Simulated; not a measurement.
# Ba2Si2Zn2, PBE: a self-consistent calculation at fixed positions

Program: an electronic-structure code (development build), plane waves with its own PAW datasets. The cell is strained, with displaced atoms. It was generated, and needn't be a real material.

## Input

Lengths are in Å, energies in eV and positions fractional. Keys for the starting density, mixing and convergence are left out.

```yaml
crystal:
  lattice:
    - [2.20736, 3.80088, 0.02096]
    - [-2.216089, 3.80592, 0.016278]
    - [0.010335, 0.047453, 9.696307]
  atoms:
    - { symbol: Ba, position: [0.02814, 0.012811, 0.006434] }
    - { symbol: Ba, position: [0.98318, 0.96569, 0.516758] }
    - { symbol: Si, position: [0.290017, 0.359776, 0.271821] }
    - { symbol: Si, position: [0.652294, 0.630742, 0.726284] }
    - { symbol: Zn, position: [0.35414, 0.345473, 0.752487] }
    - { symbol: Zn, position: [0.697988, 0.669839, 0.251007] }
kpoints:
  mp_grid: { grid: [5, 5, 2], shift: [0.0, 0.5, 0.5] }
magnetization:
  spin_polarized: false
scf:
  occupations: { method: fermi_dirac }
  lower_state_search: "off"
hamiltonian:
  pseudopotentials: { kind: paw }
  xc: pbe
basis:
  ecutwfc: 420
```

## Result

- Free energy: -19810.4088 eV per cell, -3301.7348 eV per atom (its zero depends on the PAW datasets)
- Energy extrapolated to zero smearing: -19810.3776 eV per cell
- Valence electrons: 52
- k-points at the start of the run: 25
- Spin: not polarised

Electrons near each atom are the smooth valence density's integral over a sphere (radii in Å: Ba 1.40, Si 1.40, Zn 1.40). The spheres may overlap, only waves up to 11 Å⁻¹ are summed, and the values aren't ionic charges.

| Atom | Electrons |
|---|---|
| Ba 1 | 7.36 |
| Ba 2 | 7.40 |
| Si 3 | 3.21 |
| Si 4 | 3.29 |
| Zn 5 | 11.38 |
| Zn 6 | 11.34 |

Long-wave Fourier components of the smooth valence density, as the integral over the cell of the density times exp(-iG·r), in electrons:

| h k l | d, Å | Re | Im |
|---|---|---|---|
| 0 0 1 | 9.696 | -0.92 | 0.56 |
| 0 0 2 | 4.848 | -13.2 | -1.46 |
| 0 1 0 | 3.828 | -2.71 | 1.07 |
| 1 0 0 | 3.820 | -0.59 | 0.81 |
| 1 1 0 | 3.803 | -1.39 | 1.96 |
| 0 1 1 | 3.564 | 13.4 | -2.06 |
| 1 0 1 | 3.562 | 13.0 | -4.35 |
| 0 1 -1 | 3.557 | -12.6 | -0.95 |
| 1 1 1 | 3.553 | -12.4 | 1.97 |
| 1 0 -1 | 3.546 | -12.8 | 1.51 |
| 1 1 -1 | 3.529 | 12.9 | -6.53 |
| 0 0 3 | 3.232 | 0.91 | 0.75 |
| 1 0 2 | 3.010 | 16.1 | -2.43 |
| 0 1 2 | 3.009 | 17.6 | -1.08 |

This state isn't known to be the ground state.
